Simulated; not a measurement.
# VSnCu, PBE with spin-orbit coupling: a self-consistent calculation at fixed positions

Program: an electronic-structure code (development build), plane waves with its own PAW datasets. The cell is a known structure type with other elements put in, then strained and with its atoms displaced. It was generated, and needn't be a real material.

## Input

Lengths are in Å, energies in eV and positions fractional. Keys for the starting density, mixing and convergence are left out.

```yaml
crystal:
  lattice:
    - [-0.007771, 3.133228, 3.194979]
    - [3.123413, 0.037851, 3.149357]
    - [3.166802, 3.130994, -0.005538]
  atoms:
    - { symbol: V, position: [0.508743, 0.512109, 0.481713], spin: 2, spin_axis: [-0.74646, 0.63365, 0.20318] }
    - { symbol: Sn, position: [0.320411, 0.195441, 0.268569] }
    - { symbol: Cu, position: [0.044547, 0.045286, 0.014779], spin: 1, spin_axis: [-0.74646, 0.63365, 0.20318] }
kpoints:
  mp_grid: { grid: [5, 5, 5], shift: [0.5, 0.0, 0.5] }
magnetization:
  noncollinear: true
  spin_orbit: true
scf:
  occupations: { method: cold, width: 0.0102 }
hamiltonian:
  pseudopotentials: { kind: paw_fr }
  xc: pbe
basis:
  ecutwfc: 420
```

## Result

- Free energy: -15562.4676 eV per cell, -5187.4892 eV per atom (its zero depends on the PAW datasets)
- Energy extrapolated to zero smearing: -15562.4676 eV per cell
- Valence electrons: 46
- k-points at the start of the run: 125
- Spin: spinor wavefunctions
- Total spin moment of the cell: about (-1.7, -0.1, -1.2) μB

Electrons near each atom are the smooth valence density's integral over a sphere (radii in Å: V 1.40, Sn 1.40, Cu 1.40). The spheres may overlap, only waves up to 11 Å⁻¹ are summed, and the values aren't ionic charges. The spin moments are the program's own, under a smooth weight round each atom that overlaps its neighbours', so an atom can show some of a neighbour's spin and they needn't add up to the total.

| Atom | Electrons | Spin moment (x, y, z), μB |
|---|---|---|
| V 1 | 11.92 | -1.48, -0.07, -1.11 |
| Sn 2 | 12.60 | 0.02, 0.00, 0.02 |
| Cu 3 | 18.46 | 0.03, 0.00, 0.03 |

Long-wave Fourier components of the smooth valence density, as its integral over the cell times exp(-iG·r), in electrons:

| h k l | d, Å | Re | Im |
|---|---|---|---|
| 1 0 0 | 3.653 | 1.63 | -12.4 |
| 0 0 1 | 3.650 | 5.20 | -12.0 |
| 1 1 1 | 3.642 | 5.08 | -0.26 |
| 0 1 0 | 3.583 | 8.89 | -12.5 |
| 1 1 0 | 3.174 | 12.6 | -8.27 |
| 0 1 1 | 3.148 | 14.1 | -7.08 |
| 1 0 1 | 3.113 | 15.1 | -0.35 |
| 1 0 -1 | 2.254 | 24.4 | -5.36 |
| 2 1 1 | 2.237 | 18.5 | -14.1 |
| 1 1 2 | 2.227 | 21.0 | -9.69 |
| 1 2 1 | 2.217 | 19.4 | -9.75 |
| 0 1 -1 | 2.208 | 23.6 | -0.93 |
| 1 -1 0 | 2.201 | 22.8 | -3.96 |
| 2 1 0 | 1.923 | 4.32 | -3.01 |

This state isn't known to be the ground state.
